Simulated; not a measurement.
# Cl6SeCs2, PBE: a self-consistent calculation at fixed positions

Program: an electronic-structure code (development build), plane waves with its own PAW datasets. The cell is a known structure type with other elements put in, then strained and with its atoms displaced. It was generated, and needn't be a real material.

## Input

Lengths are in Å, energies in eV and positions fractional. Keys for the starting density, mixing and convergence are left out.

```yaml
crystal:
  lattice:
    - [0.035644, 5.290726, 5.188126]
    - [5.184083, -0.048554, 5.272324]
    - [5.123447, 5.314289, 0.012082]
  atoms:
    - { symbol: Cl, position: [0.814969, 0.246451, 0.222394] }
    - { symbol: Cl, position: [0.273471, 0.724036, 0.257256] }
    - { symbol: Cl, position: [0.242851, 0.754654, 0.738043] }
    - { symbol: Cl, position: [0.765472, 0.269607, 0.761876] }
    - { symbol: Cl, position: [0.211677, 0.223203, 0.767651] }
    - { symbol: Cl, position: [0.794157, 0.708929, 0.243945] }
    - { symbol: Se, position: [0.011864, 0.977729, 0.023586] }
    - { symbol: Cs, position: [0.212325, 0.238915, 0.270705] }
    - { symbol: Cs, position: [0.735434, 0.744116, 0.759256] }
kpoints:
  mp_grid: { grid: [3, 3, 3], shift: [0.0, 0.0, 0.0] }
magnetization:
  spin_polarized: false
scf:
  occupations: { method: tetrahedron }
  lower_state_search: "off"
hamiltonian:
  pseudopotentials: { kind: paw }
  xc: pbe
basis:
  ecutwfc: 420
```

## Result

- Free energy: -23297.1188 eV per cell, -2588.5688 eV per atom (its zero depends on the PAW datasets)
- Valence electrons: 76
- k-points at the start of the run: 14
- Spin: not polarised

Electrons near each atom are the smooth valence density's integral over a sphere (radii in Å: Cl 1.28, Se 1.40, Cs 1.40). The spheres may overlap, only waves up to 11 Å⁻¹ are summed, and the values aren't ionic charges.

| Atom | Electrons |
|---|---|
| Cl 1 | 6.16 |
| Cl 2 | 6.09 |
| Cl 3 | 6.11 |
| Cl 4 | 6.10 |
| Cl 5 | 6.18 |
| Cl 6 | 6.14 |
| Se 7 | 14.55 |
| Cs 8 | 6.70 |
| Cs 9 | 6.68 |

Long-wave Fourier components of the smooth valence density, as the integral over the cell of the density times exp(-iG·r), in electrons:

| h k l | d, Å | Re | Im |
|---|---|---|---|
| 0 1 0 | 6.111 | 12.2 | 1.87 |
| 1 1 1 | 6.037 | 14.7 | -0.97 |
| 0 0 1 | 6.015 | 15.0 | -1.94 |
| 1 0 0 | 5.980 | 20.3 | -1.39 |
| 1 0 1 | 5.326 | 12.2 | -3.05 |
| 1 1 0 | 5.223 | 13.0 | -6.98 |
| 0 1 1 | 5.135 | 12.4 | 0.54 |
| 0 1 -1 | 3.755 | 11.1 | 0.56 |
| 1 -1 0 | 3.705 | 11.0 | -0.79 |
| 2 1 1 | 3.704 | 11.2 | -0.08 |
| 1 2 1 | 3.696 | 11.4 | -1.72 |
| 1 1 2 | 3.688 | 11.3 | -0.03 |
| 1 0 -1 | 3.628 | 12.1 | 4.82 |
| 1 -1 1 | 3.217 | 11.5 | -3.82 |

This state isn't known to be the ground state.
